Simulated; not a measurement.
# RuAgRb2F6, PBE: a self-consistent calculation at fixed positions

Program: an electronic-structure code (development build), plane waves with its own PAW datasets. The cell is a known structure type with other elements put in, at an estimated volume. It was generated, and needn't be a real material.

## Input

Lengths are in Å, energies in eV and positions fractional. Keys for the starting density, mixing and convergence are left out.

```yaml
crystal:
  lattice:
    - [0.0, 4.33341837, 4.33341837]
    - [4.33341837, 0.0, 4.33341837]
    - [4.33341837, 4.33341837, 0.0]
  atoms:
    - { symbol: Ru, position: [0.0, 0.0, 0.0], spin: -0.16 }
    - { symbol: Ag, position: [0.5, 0.5, 0.5] }
    - { symbol: Rb, position: [0.25, 0.25, 0.25] }
    - { symbol: Rb, position: [0.75, 0.75, 0.75] }
    - { symbol: F, position: [0.768840878, 0.231159122, 0.231159122] }
    - { symbol: F, position: [0.231159122, 0.768840878, 0.768840878] }
    - { symbol: F, position: [0.231159122, 0.768840878, 0.231159122] }
    - { symbol: F, position: [0.768840878, 0.231159122, 0.768840878] }
    - { symbol: F, position: [0.231159122, 0.231159122, 0.768840878] }
    - { symbol: F, position: [0.768840878, 0.768840878, 0.231159122] }
kpoints:
  mp_grid: { grid: [4, 4, 4], shift: [0.0, 0.0, 0.0] }
magnetization:
  spin_polarized: true
scf:
  occupations: { method: fermi_dirac }
hamiltonian:
  pseudopotentials: { kind: paw }
  xc: pbe
basis:
  ecutwfc: 420
```

## Result

- Free energy: -24857.2806 eV per cell, -2485.7281 eV per atom (its zero depends on the PAW datasets)
- Valence electrons: 95
- Spin: collinear
- Total spin moment of the cell: about -1.0 μB

Electrons near each atom are the smooth valence density's integral over a sphere (radii in Å: Ru 1.40, Ag 1.40, Rb 1.40, F 0.96). The spheres may overlap, only waves up to 11 Å⁻¹ are summed, and the values aren't ionic charges. The spin moments are the program's own, from other spheres that don't overlap.

| Atom | Electrons | Spin moment, μB |
|---|---|---|
| Ru 1 | 15.44 | -0.61 |
| Ag 2 | 17.90 | 0.00 |
| Rb 3 | 7.45 | 0.00 |
| Rb 4 | 7.45 | 0.00 |
| F 5 | 6.71 | -0.02 |
| F 6 | 6.71 | -0.02 |
| F 7 | 6.71 | -0.02 |
| F 8 | 6.71 | -0.02 |
| F 9 | 6.71 | -0.02 |
| F 10 | 6.71 | -0.02 |

Long-wave Fourier components of the smooth valence density, as its integral over the cell times exp(-iG·r), in electrons:

| h k l | d, Å | Re | Im |
|---|---|---|---|
| 0 0 1 | 5.004 | 1.37 | 0.00 |
| 0 1 0 | 5.004 | 1.37 | 0.00 |
| 1 0 0 | 5.004 | 1.37 | 0.00 |
| 1 1 1 | 5.004 | 1.37 | 0.00 |
| 0 1 1 | 4.333 | 28.6 | 0.00 |
| 1 0 1 | 4.333 | 28.6 | 0.00 |
| 1 1 0 | 4.333 | 28.6 | 0.00 |
| 1 2 1 | 3.064 | 20.6 | 0.00 |
| 2 1 1 | 3.064 | 20.6 | 0.00 |
| 0 1 -1 | 3.064 | 20.6 | 0.00 |
| 1 0 -1 | 3.064 | 20.6 | 0.00 |
| 1 1 2 | 3.064 | 20.6 | 0.00 |
| 1 -1 0 | 3.064 | 20.6 | 0.00 |
| 0 1 2 | 2.613 | -4.20 | 0.00 |

This state isn't known to be the ground state.
